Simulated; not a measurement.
# PbCl3Cs, PBE: a self-consistent calculation at fixed positions

Program: an electronic-structure code (development build), plane waves with its own PAW datasets. The cell is a slab in vacuum. It was generated, and needn't be a real material.

## Input

Lengths are in Å, energies in eV and positions fractional. Keys for the starting density, mixing and convergence are left out.

```yaml
crystal:
  lattice:
    - [8.008769, 0.0, 0.0]
    - [-3.961759, 6.742776, 0.0]
    - [0.0, 0.0, 10.527443]
  atoms:
    - { symbol: Pb, position: [0.425037, 0.568769, 0.041138] }
    - { symbol: Cl, position: [0.759821, 0.755577, 0.22397] }
    - { symbol: Cl, position: [0.237884, 0.289568, 0.246076] }
    - { symbol: Cl, position: [0.244235, 0.740863, 0.212483] }
    - { symbol: Cs, position: [0.754681, 0.292095, 0.231181] }
kpoints:
  mp_grid: { grid: [3, 3, 1], shift: [0.5, 0.5, 0.0] }
magnetization:
  spin_polarized: false
scf:
  occupations: { method: fermi_dirac }
  lower_state_search: "off"
hamiltonian:
  pseudopotentials: { kind: paw }
  xc: pbe
basis:
  ecutwfc: 420
```

## Result

- Free energy: -20820.8589 eV per cell, -4164.1718 eV per atom (its zero depends on the PAW datasets)
- Energy extrapolated to zero smearing: -20820.8589 eV per cell
- Valence electrons: 44
- k-points at the start of the run: 5
- Spin: not polarised

Electrons near each atom are the smooth valence density's integral over a sphere (radii in Å: Pb 1.40, Cl 1.28, Cs 1.40). The spheres may overlap, only waves up to 11 Å⁻¹ are summed, and the values aren't ionic charges.

| Atom | Electrons |
|---|---|
| Pb 1 | 11.71 |
| Cl 2 | 6.09 |
| Cl 3 | 6.10 |
| Cl 4 | 6.09 |
| Cs 5 | 6.66 |

Long-wave Fourier components of the smooth valence density, as its integral over the cell times exp(-iG·r), in electrons:

| h k l | d, Å | Re | Im |
|---|---|---|---|
| 0 0 1 | 10.527 | 16.2 | -31.5 |
| 1 0 0 | 6.905 | -9.23 | -4.96 |
| 1 -1 0 | 6.867 | 6.75 | 9.67 |
| 0 1 0 | 6.743 | -14.1 | 5.02 |
| 1 0 1 | 5.774 | -10.4 | -3.37 |
| 1 0 -1 | 5.774 | -8.42 | -6.13 |
| 1 -1 1 | 5.752 | 8.38 | 6.82 |
| 1 -1 -1 | 5.752 | 2.99 | 9.77 |
| 0 1 1 | 5.678 | -8.84 | 11.9 |
| 0 1 -1 | 5.678 | -11.1 | 0.22 |
| 0 0 2 | 5.264 | -12.8 | -11.7 |
| 1 0 2 | 4.186 | -10.3 | -0.06 |
| 1 0 -2 | 4.186 | -6.43 | -7.80 |
| 1 -1 2 | 4.178 | 8.33 | 4.70 |

This state isn't known to be the ground state.
